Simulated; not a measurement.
# Ni4Mo4, PBE: a self-consistent calculation at fixed positions

Program: an electronic-structure code (development build), plane waves with its own PAW datasets. The cell is disordered. It was generated, and needn't be a real material.

## Input

Lengths are in Å, energies in eV and positions fractional. Keys for the starting density, mixing and convergence are left out.

```yaml
crystal:
  lattice:
    - [4.041554, -0.15242, 0.422781]
    - [-0.040253, 4.658435, -0.100455]
    - [-0.539367, -0.420185, 6.278124]
  atoms:
    - { symbol: Ni, position: [0.133185, 0.794543, 0.629429] }
    - { symbol: Ni, position: [0.64507, 0.621619, 0.941568] }
    - { symbol: Ni, position: [0.208667, 0.1601, 0.36578] }
    - { symbol: Ni, position: [0.809974, 0.359525, 0.200973] }
    - { symbol: Mo, position: [0.147557, 0.92747, 0.014017] }
    - { symbol: Mo, position: [0.047464, 0.301485, 0.751112] }
    - { symbol: Mo, position: [0.577398, 0.468062, 0.560985] }
    - { symbol: Mo, position: [0.696592, 0.932494, 0.402052] }
kpoints:
  mp_grid: { grid: [5, 4, 3], shift: [0.0, 0.5, 0.0] }
magnetization:
  spin_polarized: false
scf:
  occupations: { method: fermi_dirac }
  lower_state_search: "off"
hamiltonian:
  pseudopotentials: { kind: paw }
  xc: pbe
basis:
  ecutwfc: 420
```

## Result

- Free energy: -43176.8743 eV per cell, -5397.1093 eV per atom (its zero depends on the PAW datasets)
- Energy extrapolated to zero smearing: -43176.7107 eV per cell
- Valence electrons: 128
- k-points at the start of the run: 30
- Spin: not polarised

Electrons near each atom are the smooth valence density's integral over a sphere (radii in Å: Ni 1.38, Mo 1.40). The spheres may overlap, only waves up to 11 Å⁻¹ are summed, and the values aren't ionic charges.

| Atom | Electrons |
|---|---|
| Ni 1 | 18.16 |
| Ni 2 | 17.88 |
| Ni 3 | 18.53 |
| Ni 4 | 17.87 |
| Mo 5 | 12.65 |
| Mo 6 | 13.01 |
| Mo 7 | 13.28 |
| Mo 8 | 12.97 |

Long-wave Fourier components of the smooth valence density, as the integral over the cell of the density times exp(-iG·r), in electrons:

| h k l | d, Å | Re | Im |
|---|---|---|---|
| 0 0 1 | 6.290 | -10.9 | -1.74 |
| 0 1 0 | 4.637 | -3.23 | -2.66 |
| 1 0 0 | 4.061 | 13.8 | 3.39 |
| 0 1 -1 | 3.897 | 11.3 | 17.6 |
| 0 1 1 | 3.587 | -33.3 | -2.38 |
| 1 0 1 | 3.438 | 10.4 | 16.5 |
| 1 0 -1 | 3.386 | -12.1 | 11.3 |
| 0 0 2 | 3.145 | 4.90 | 1.87 |
| 1 -1 0 | 3.128 | 14.7 | -19.1 |
| 1 1 0 | 2.987 | 12.6 | -35.6 |
| 1 -1 1 | 2.884 | 0.47 | 2.32 |
| 1 1 -1 | 2.744 | 10.7 | -27.7 |
| 1 -1 -1 | 2.725 | 0.46 | -4.56 |
| 0 1 -2 | 2.714 | -4.16 | 13.4 |

This state isn't known to be the ground state. Spin polarisation was switched off, and a magnetic state may lie much lower.
